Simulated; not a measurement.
# Yb4Cd2Ge4, r2SCAN: a self-consistent calculation at fixed positions

Program: an electronic-structure code (development build), plane waves with its own PAW datasets. The cell is a known structure type with other elements put in, at an estimated volume. It was generated, and needn't be a real material.

## Input

Lengths are in Å, energies in eV and positions fractional. Keys for the starting density, mixing and convergence are left out.

```yaml
crystal:
  lattice:
    - [4.304696, 0.0, 0.0]
    - [2.152348, -8.117442, 0.0]
    - [0.0, 0.0, -6.690435]
  atoms:
    - { symbol: Yb, position: [0.30247, 0.39506, 0.47018] }
    - { symbol: Yb, position: [0.69753, 0.60494, 0.97018] }
    - { symbol: Yb, position: [0.47879, 0.04242, 0.77876] }
    - { symbol: Yb, position: [0.52121, 0.95758, 0.27876] }
    - { symbol: Cd, position: [0.09896, 0.80208, 0.60448] }
    - { symbol: Cd, position: [0.90104, 0.19792, 0.10448] }
    - { symbol: Ge, position: [0.06721, 0.86558, 0.0] }
    - { symbol: Ge, position: [0.93279, 0.13442, 0.5] }
    - { symbol: Ge, position: [0.32152, 0.35696, 0.98907] }
    - { symbol: Ge, position: [0.67848, 0.64304, 0.48907] }
kpoints:
  mp_grid: { grid: [4, 3, 3], shift: [0.5, 0.5, 0.5] }
magnetization:
  spin_polarized: false
scf:
  occupations: { method: gaussian, width: 0.0282 }
  lower_state_search: standard
hamiltonian:
  pseudopotentials: { kind: paw }
  xc: r2scan
basis:
  ecutwfc: 500
```

## Result

- Free energy: -88976.7564 eV per cell, -8897.6756 eV per atom (its zero depends on the PAW datasets)
- Energy extrapolated to zero smearing: -88976.7535 eV per cell
- Valence electrons: 192
- k-points at the start of the run: 12
- Spin: not polarised

Electrons near each atom are the smooth valence density's integral over a sphere (radii in Å: Yb 1.40, Cd 1.40, Ge 1.40). The spheres may overlap, only waves up to 11 Å⁻¹ are summed, and the values aren't ionic charges.

| Atom | Electrons |
|---|---|
| Yb 1 | 21.95 |
| Yb 2 | 21.95 |
| Yb 3 | 22.07 |
| Yb 4 | 22.07 |
| Cd 5 | 18.97 |
| Cd 6 | 18.97 |
| Ge 7 | 13.10 |
| Ge 8 | 13.10 |
| Ge 9 | 13.04 |
| Ge 10 | 13.04 |

Long-wave Fourier components of the smooth valence density, as the integral over the cell of the density times exp(-iG·r), in electrons:

| h k l | d, Å | Re | Im |
|---|---|---|---|
| 0 1 0 | 8.117 | 21.0 | 0.00 |
| 0 1 1 | 5.163 | -12.6 | -3.83 |
| 0 1 -1 | 5.163 | 12.6 | -3.83 |
| 1 0 0 | 4.161 | -13.6 | 0.00 |
| 1 1 0 | 4.161 | -13.6 | 0.00 |
| 0 2 0 | 4.059 | 9.31 | 0.00 |
| 1 0 1 | 3.533 | 10.2 | 18.3 |
| 1 0 -1 | 3.533 | -10.2 | 18.3 |
| 1 1 1 | 3.533 | -10.2 | -18.3 |
| 1 1 -1 | 3.533 | 10.2 | -18.3 |
| 0 2 1 | 3.470 | 11.8 | -9.73 |
| 0 2 -1 | 3.470 | -11.8 | -9.73 |
| 1 2 0 | 3.369 | 14.9 | 0.00 |
| 1 -1 0 | 3.369 | 14.9 | 0.00 |

This state isn't known to be the ground state.
